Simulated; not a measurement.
# Na2As4In2K4, r2SCAN: a self-consistent calculation at fixed positions

Program: an electronic-structure code (development build), plane waves with its own PAW datasets. The cell matches entry 8104488 of the Crystallography Open Database, at 1.016 times its volume per atom.

## Input

Lengths are in Å, energies in eV and positions fractional. Keys for the starting density, mixing and convergence are left out.

```yaml
crystal:
  lattice:
    - [0.0, 0.0, 6.817926]
    - [6.805864, 0.0, 0.0]
    - [3.402932, 7.683473, -3.408963]
  atoms:
    - { symbol: Na, position: [0.25, 0.0, 0.0] }
    - { symbol: Na, position: [0.75, 0.0, 0.0] }
    - { symbol: As, position: [0.60102, 0.61508, 0.20204] }
    - { symbol: As, position: [0.39898, 0.38492, 0.79796] }
    - { symbol: As, position: [0.89898, 0.81712, 0.79796] }
    - { symbol: As, position: [0.10102, 0.18288, 0.20204] }
    - { symbol: In, position: [0.75, 0.5, 0.0] }
    - { symbol: In, position: [0.25, 0.5, 0.0] }
    - { symbol: K, position: [0.8239, 0.41513, 0.6478] }
    - { symbol: K, position: [0.1761, 0.58487, 0.3522] }
    - { symbol: K, position: [0.6761, 0.06293, 0.3522] }
    - { symbol: K, position: [0.3239, 0.93707, 0.6478] }
kpoints:
  mp_grid: { grid: [3, 3, 3], shift: [0.0, 0.0, 0.0] }
magnetization:
  spin_polarized: false
scf:
  occupations: { method: gaussian, width: 0.1433 }
  lower_state_search: "off"
hamiltonian:
  pseudopotentials: { kind: paw }
  xc: r2scan
basis:
  ecutwfc: 500
```

## Result

- Free energy: -39836.9910 eV per cell, -3319.7493 eV per atom (its zero depends on the PAW datasets)
- Energy extrapolated to zero smearing: -39836.9910 eV per cell
- Valence electrons: 140
- k-points at the start of the run: 8
- Spin: not polarised

Electrons near each atom are the smooth valence density's integral over a sphere (radii in Å: Na 1.40, As 1.40, In 1.40, K 1.40). The spheres may overlap, only waves up to 11 Å⁻¹ are summed, and the values aren't ionic charges.

| Atom | Electrons |
|---|---|
| Na 1 | 8.31 |
| Na 2 | 8.31 |
| As 3 | 14.05 |
| As 4 | 14.05 |
| As 5 | 14.05 |
| As 6 | 14.05 |
| In 7 | 11.45 |
| In 8 | 11.45 |
| K 9 | 7.83 |
| K 10 | 7.83 |
| K 11 | 7.83 |
| K 12 | 7.83 |

Long-wave Fourier components of the smooth valence density, as its integral over the cell times exp(-iG·r), in electrons:

| h k l | d, Å | Re | Im |
|---|---|---|---|
| 0 0 1 | 7.684 | 38.1 | 0.00 |
| 0 1 0 | 6.223 | -14.4 | 0.00 |
| 0 1 1 | 6.223 | -14.4 | 0.00 |
| 0 1 2 | 4.093 | -2.01 | 0.00 |
| 0 1 -1 | 4.093 | -2.01 | 0.00 |
| 1 1 1 | 4.081 | -25.0 | 0.00 |
| 1 1 -1 | 4.081 | 25.0 | 0.00 |
| 1 -1 0 | 4.081 | 25.0 | 0.00 |
| 1 -1 -2 | 4.081 | -25.0 | 0.00 |
| 0 0 2 | 3.842 | -12.9 | 0.00 |
| 2 0 -1 | 3.409 | 35.8 | 0.00 |
| 0 2 1 | 3.403 | -31.3 | 0.00 |
| 2 0 0 | 3.116 | -29.4 | 0.00 |
| 2 0 -2 | 3.116 | -29.4 | 0.00 |

This state isn't known to be the ground state.
